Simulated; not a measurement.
# Li8Ba4Mg7, r2SCAN: a self-consistent calculation at fixed positions

Program: an electronic-structure code (development build), plane waves with its own PAW datasets. The cell is a crystal's, with a point defect. It was generated, and needn't be a real material.

## Input

Lengths are in Å, energies in eV and positions fractional. Keys for the starting density, mixing and convergence are left out.

```yaml
crystal:
  lattice:
    - [-2.082811, 1.936257, 6.584632]
    - [8.028161, 0.042011, -0.107352]
    - [0.042011, 8.065205, -0.086532]
  atoms:
    - { symbol: Li, position: [0.726936, 0.226675, 0.313343] }
    - { symbol: Li, position: [0.69925, 0.661806, 0.342549] }
    - { symbol: Li, position: [0.762865, 0.2007, 0.806437] }
    - { symbol: Li, position: [0.700281, 0.686105, 0.815048] }
    - { symbol: Li, position: [0.265112, 0.316126, 0.179171] }
    - { symbol: Li, position: [0.244981, 0.828058, 0.211255] }
    - { symbol: Li, position: [0.265048, 0.34142, 0.691591] }
    - { symbol: Li, position: [0.327864, 0.823808, 0.683241] }
    - { symbol: Ba, position: [0.998056, 0.992903, 0.993532] }
    - { symbol: Ba, position: [0.050904, 0.507818, 0.03467] }
    - { symbol: Ba, position: [0.014908, 0.016604, 0.505435] }
    - { symbol: Ba, position: [0.98306, 0.516826, 0.496376] }
    - { symbol: Mg, position: [0.504673, 0.152475, 0.620241] }
    - { symbol: Mg, position: [0.524136, 0.138039, 0.113707] }
    - { symbol: Mg, position: [0.49263, 0.621011, 0.126744] }
    - { symbol: Mg, position: [0.460994, 0.386746, 0.894193] }
    - { symbol: Mg, position: [0.499853, 0.893419, 0.871288] }
    - { symbol: Mg, position: [0.476689, 0.394585, 0.379781] }
    - { symbol: Mg, position: [0.494096, 0.884799, 0.355471] }
kpoints:
  mp_grid: { grid: [3, 3, 3], shift: [0.5, 0.5, 0.5] }
magnetization:
  spin_polarized: false
scf:
  occupations: { method: gaussian, width: 0.0592 }
  lower_state_search: "off"
hamiltonian:
  pseudopotentials: { kind: paw }
  xc: r2scan
basis:
  ecutwfc: 500
```

## Result

- Free energy: -38974.6743 eV per cell, -2051.2986 eV per atom (its zero depends on the PAW datasets)
- Energy extrapolated to zero smearing: -38974.6621 eV per cell
- Valence electrons: 134
- k-points at the start of the run: 14
- Spin: not polarised

Electrons near each atom are the smooth valence density's integral over a sphere (radii in Å: Li 1.40, Ba 1.40, Mg 1.40). The spheres may overlap, only waves up to 11 Å⁻¹ are summed, and the values aren't ionic charges.

| Atom | Electrons |
|---|---|
| Li 1 | 2.91 |
| Li 2 | 2.83 |
| Li 3 | 2.82 |
| Li 4 | 2.76 |
| Li 5 | 3.04 |
| Li 6 | 2.91 |
| Li 7 | 2.82 |
| Li 8 | 2.81 |
| Ba 9 | 7.41 |
| Ba 10 | 7.45 |
| Ba 11 | 7.40 |
| Ba 12 | 7.43 |
| Mg 13 | 9.07 |
| Mg 14 | 9.10 |
| Mg 15 | 9.18 |
| Mg 16 | 9.12 |
| Mg 17 | 9.09 |
| Mg 18 | 9.13 |
| Mg 19 | 9.05 |

Long-wave Fourier components of the smooth valence density, as its integral over the cell times exp(-iG·r), in electrons:

| h k l | d, Å | Re | Im |
|---|---|---|---|
| 0 0 1 | 7.755 | 7.11 | -8.83 |
| 0 1 0 | 7.621 | 3.18 | -7.84 |
| 1 0 0 | 6.577 | -36.5 | -4.91 |
| 1 -1 0 | 6.000 | -3.64 | -2.58 |
| 1 0 1 | 5.874 | -7.52 | 2.93 |
| 0 1 1 | 5.717 | 2.24 | 11.1 |
| 1 -1 1 | 5.206 | 6.90 | 7.05 |
| 0 1 -1 | 5.192 | -7.83 | -3.00 |
| 1 0 -1 | 4.449 | -6.21 | -7.36 |
| 1 -1 -1 | 4.388 | 0.76 | 9.38 |
| 1 1 0 | 4.348 | -3.50 | 9.21 |
| 1 1 1 | 4.245 | -0.34 | -3.33 |
| 0 0 2 | 3.878 | 9.32 | 6.46 |
| 1 -2 0 | 3.867 | 2.63 | 6.02 |

This state isn't known to be the ground state.
